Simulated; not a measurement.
# VN, PBE +U: a self-consistent calculation at fixed positions

Program: an electronic-structure code (development build), plane waves with its own PAW datasets. The cell is a known structure type with other elements put in, at an estimated volume. It was generated, and needn't be a real material.

## Input

Lengths are in Å, energies in eV and positions fractional. Keys for the starting density, mixing and convergence are left out.

```yaml
crystal:
  lattice:
    - [0.0, 2.09994896, 2.09994896]
    - [2.09994896, 0.0, 2.09994896]
    - [2.09994896, 2.09994896, 0.0]
  symmetry: { detect: false, time_reversal: true }
  atoms:
    - { symbol: V, position: [0.0, 0.0, 0.0], spin: 2.0 }
    - { symbol: "N", position: [0.5, 0.5, 0.5] }
kpoints:
  mp_grid: { grid: [7, 7, 7], shift: [0.0, 0.0, 0.0] }
magnetization:
  spin_polarized: true
scf:
  occupations: { method: gaussian, width: 0.0127 }
  lower_state_search: "off"
hamiltonian:
  pseudopotentials: { kind: paw }
  xc: pbe
  hubbard:
    projectors: all-electron-ortho-atomic
    sites: [{ l: d, u_eff: 1.79, site: 0 }]
basis:
  ecutwfc: 420
```

## Result

- Free energy: -3296.3626 eV per cell, -1648.1813 eV per atom (its zero depends on the PAW datasets)
- Energy extrapolated to zero smearing: -3296.3626 eV per cell
- Valence electrons: 18
- k-points at the start of the run: 172
- Spin: collinear
- Total spin moment of the cell: about 1.5 μB

Electrons near each atom are the smooth valence density's integral over a sphere (radii in Å: V 1.40, N 1.02). The spheres may overlap, only waves up to 11 Å⁻¹ are summed, and the values aren't ionic charges. The spin moments are the program's own, from other spheres that don't overlap.

| Atom | Electrons | Spin moment, μB |
|---|---|---|
| V 1 | 12.80 | 1.25 |
| N 2 | 5.03 | -0.05 |

Eigenvalues of the Hubbard occupation matrices (spin up; spin down):

- V 1 3d: 0.31 0.35 0.44 0.59 0.92; 0.14 0.19 0.21 0.25 0.25

Long-wave Fourier components of the smooth valence density, as its integral over the cell times exp(-iG·r), in electrons:

| h k l | d, Å | Re | Im |
|---|---|---|---|
| 0 0 1 | 2.425 | 4.21 | 0.00 |
| 0 1 0 | 2.425 | 4.22 | 0.00 |
| 1 0 0 | 2.425 | 4.22 | 0.00 |
| 1 1 1 | 2.425 | 4.21 | 0.00 |
| 0 1 1 | 2.100 | 8.27 | 0.00 |
| 1 0 1 | 2.100 | 8.27 | 0.00 |
| 1 1 0 | 2.100 | 8.36 | 0.00 |
| 0 1 -1 | 1.485 | 4.68 | 0.00 |
| 1 0 -1 | 1.485 | 4.68 | 0.00 |
| 1 1 2 | 1.485 | 4.64 | 0.00 |
| 1 2 1 | 1.485 | 4.68 | 0.00 |
| 1 -1 0 | 1.485 | 4.69 | 0.00 |
| 2 1 1 | 1.485 | 4.68 | 0.00 |
| 0 1 2 | 1.266 | 2.00 | 0.00 |

This state isn't known to be the ground state.
